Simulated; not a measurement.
# Al3Dy, PBE: a self-consistent calculation at fixed positions

Program: an electronic-structure code (development build), plane waves with its own PAW datasets. The cell is a known structure type with other elements put in, at an estimated volume. It was generated, and needn't be a real material.

## Input

Lengths are in Å, energies in eV and positions fractional. Keys for the starting density, mixing and convergence are left out.

```yaml
crystal:
  lattice:
    - [0.0, 3.526435, 3.526435]
    - [3.526435, 0.0, 3.526435]
    - [3.526435, 3.526435, 0.0]
  atoms:
    - { symbol: Al, position: [0.5, 0.5, 0.5] }
    - { symbol: Al, position: [0.25, 0.25, 0.25] }
    - { symbol: Al, position: [0.75, 0.75, 0.75] }
    - { symbol: Dy, position: [0.0, 0.0, 0.0] }
kpoints:
  mp_grid: { grid: [5, 5, 5], shift: [0.0, 0.0, 0.0] }
magnetization:
  spin_polarized: false
scf:
  occupations: { method: fermi_dirac }
  lower_state_search: "off"
hamiltonian:
  pseudopotentials: { kind: paw }
  xc: pbe
basis:
  ecutwfc: 420
```

## Result

- Free energy: -12215.0430 eV per cell, -3053.7608 eV per atom (its zero depends on the PAW datasets)
- Energy extrapolated to zero smearing: -12214.6936 eV per cell
- Valence electrons: 29
- k-points at the start of the run: 10
- Spin: not polarised

Electrons near each atom are the smooth valence density's integral over a sphere (radii in Å: Al 1.40, Dy 1.40). The spheres may overlap, only waves up to 11 Å⁻¹ are summed, and the values aren't ionic charges.

| Atom | Electrons |
|---|---|
| Al 1 | 1.82 |
| Al 2 | 1.92 |
| Al 3 | 1.92 |
| Dy 4 | 17.99 |

Long-wave Fourier components of the smooth valence density, as its integral over the cell times exp(-iG·r), in electrons:

| h k l | d, Å | Re | Im |
|---|---|---|---|
| 0 0 1 | 4.072 | 13.9 | 0.00 |
| 0 1 0 | 4.072 | 13.9 | 0.00 |
| 1 0 0 | 4.072 | 13.9 | 0.00 |
| 1 1 1 | 4.072 | 13.9 | 0.00 |
| 0 1 1 | 3.526 | 13.1 | 0.00 |
| 1 0 1 | 3.526 | 13.1 | 0.00 |
| 1 1 0 | 3.526 | 13.1 | 0.00 |
| 1 2 1 | 2.494 | 11.2 | 0.00 |
| 2 1 1 | 2.494 | 11.2 | 0.00 |
| 0 1 -1 | 2.494 | 11.2 | 0.00 |
| 1 0 -1 | 2.494 | 11.2 | 0.00 |
| 1 1 2 | 2.494 | 11.2 | 0.00 |
| 1 -1 0 | 2.494 | 11.2 | 0.00 |
| 0 1 2 | 2.127 | 9.51 | 0.00 |

This state isn't known to be the ground state.
